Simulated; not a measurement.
# NaAgZr2F11, r2SCAN: a self-consistent calculation at fixed positions

Program: an electronic-structure code (development build), plane waves with its own PAW datasets. The cell is a known structure type with other elements put in, at an estimated volume. It was generated, and needn't be a real material.

## Input

Lengths are in Å, energies in eV and positions fractional. Keys for the starting density, mixing and convergence are left out.

```yaml
crystal:
  lattice:
    - [4.567281, 3.386647, 0.0]
    - [4.567281, -3.386647, 0.0]
    - [3.458591, 0.0, -7.016413]
  atoms:
    - { symbol: Na, position: [0.0, 0.0, 0.0] }
    - { symbol: Ag, position: [0.0, 0.0, 0.5] }
    - { symbol: Zr, position: [0.50626, 0.50626, 0.76292] }
    - { symbol: Zr, position: [0.49374, 0.49374, 0.23708] }
    - { symbol: F, position: [0.5, 0.5, 0.5] }
    - { symbol: F, position: [0.3281, 0.6719, 0.0] }
    - { symbol: F, position: [0.6719, 0.3281, 0.0] }
    - { symbol: F, position: [0.2454, 0.2454, 0.351] }
    - { symbol: F, position: [0.7546, 0.7546, 0.649] }
    - { symbol: F, position: [0.2671, 0.2671, 0.8907] }
    - { symbol: F, position: [0.7329, 0.7329, 0.1093] }
    - { symbol: F, position: [0.2215, 0.8121, 0.6846] }
    - { symbol: F, position: [0.1879, 0.7785, 0.3154] }
    - { symbol: F, position: [0.7785, 0.1879, 0.3154] }
    - { symbol: F, position: [0.8121, 0.2215, 0.6846] }
kpoints:
  mp_grid: { grid: [4, 4, 3], shift: [0.5, 0.5, 0.0] }
magnetization:
  spin_polarized: false
scf:
  occupations: { method: fermi_dirac }
  lower_state_search: "off"
hamiltonian:
  pseudopotentials: { kind: paw }
  xc: r2scan
basis:
  ecutwfc: 500
```

## Result

- Free energy: -26407.2739 eV per cell, -1760.4849 eV per atom (its zero depends on the PAW datasets)
- Energy extrapolated to zero smearing: -26407.1766 eV per cell
- Valence electrons: 129
- k-points at the start of the run: 16
- Spin: not polarised

Electrons near each atom are the smooth valence density's integral over a sphere (radii in Å: Na 1.40, Ag 1.40, Zr 1.40, F 0.96). The spheres may overlap, only waves up to 11 Å⁻¹ are summed, and the values aren't ionic charges.

| Atom | Electrons |
|---|---|
| Na 1 | 8.40 |
| Ag 2 | 18.39 |
| Zr 3 | 10.24 |
| Zr 4 | 10.24 |
| F 5 | 6.81 |
| F 6 | 6.79 |
| F 7 | 6.79 |
| F 8 | 6.79 |
| F 9 | 6.79 |
| F 10 | 6.76 |
| F 11 | 6.76 |
| F 12 | 6.77 |
| F 13 | 6.77 |
| F 14 | 6.77 |
| F 15 | 6.77 |

Long-wave Fourier components of the smooth valence density, as its integral over the cell times exp(-iG·r), in electrons:

| h k l | d, Å | Re | Im |
|---|---|---|---|
| 0 0 1 | 7.016 | -8.96 | 0.00 |
| 0 1 0 | 5.220 | 0.09 | 0.00 |
| 1 0 0 | 5.220 | 0.09 | 0.00 |
| 0 1 1 | 4.902 | -15.5 | 0.00 |
| 1 0 1 | 4.902 | -15.5 | 0.00 |
| 1 1 1 | 4.511 | -8.41 | 0.00 |
| 1 1 0 | 4.097 | 55.6 | 0.00 |
| 0 1 -1 | 3.717 | -9.73 | 0.00 |
| 1 0 -1 | 3.717 | -9.73 | 0.00 |
| 1 1 2 | 3.551 | 5.55 | 0.00 |
| 0 0 2 | 3.508 | 8.06 | 0.00 |
| 0 1 2 | 3.387 | 39.1 | 0.00 |
| 1 0 2 | 3.387 | 39.1 | 0.00 |
| 1 -1 0 | 3.387 | 36.4 | 0.00 |

This state isn't known to be the ground state.
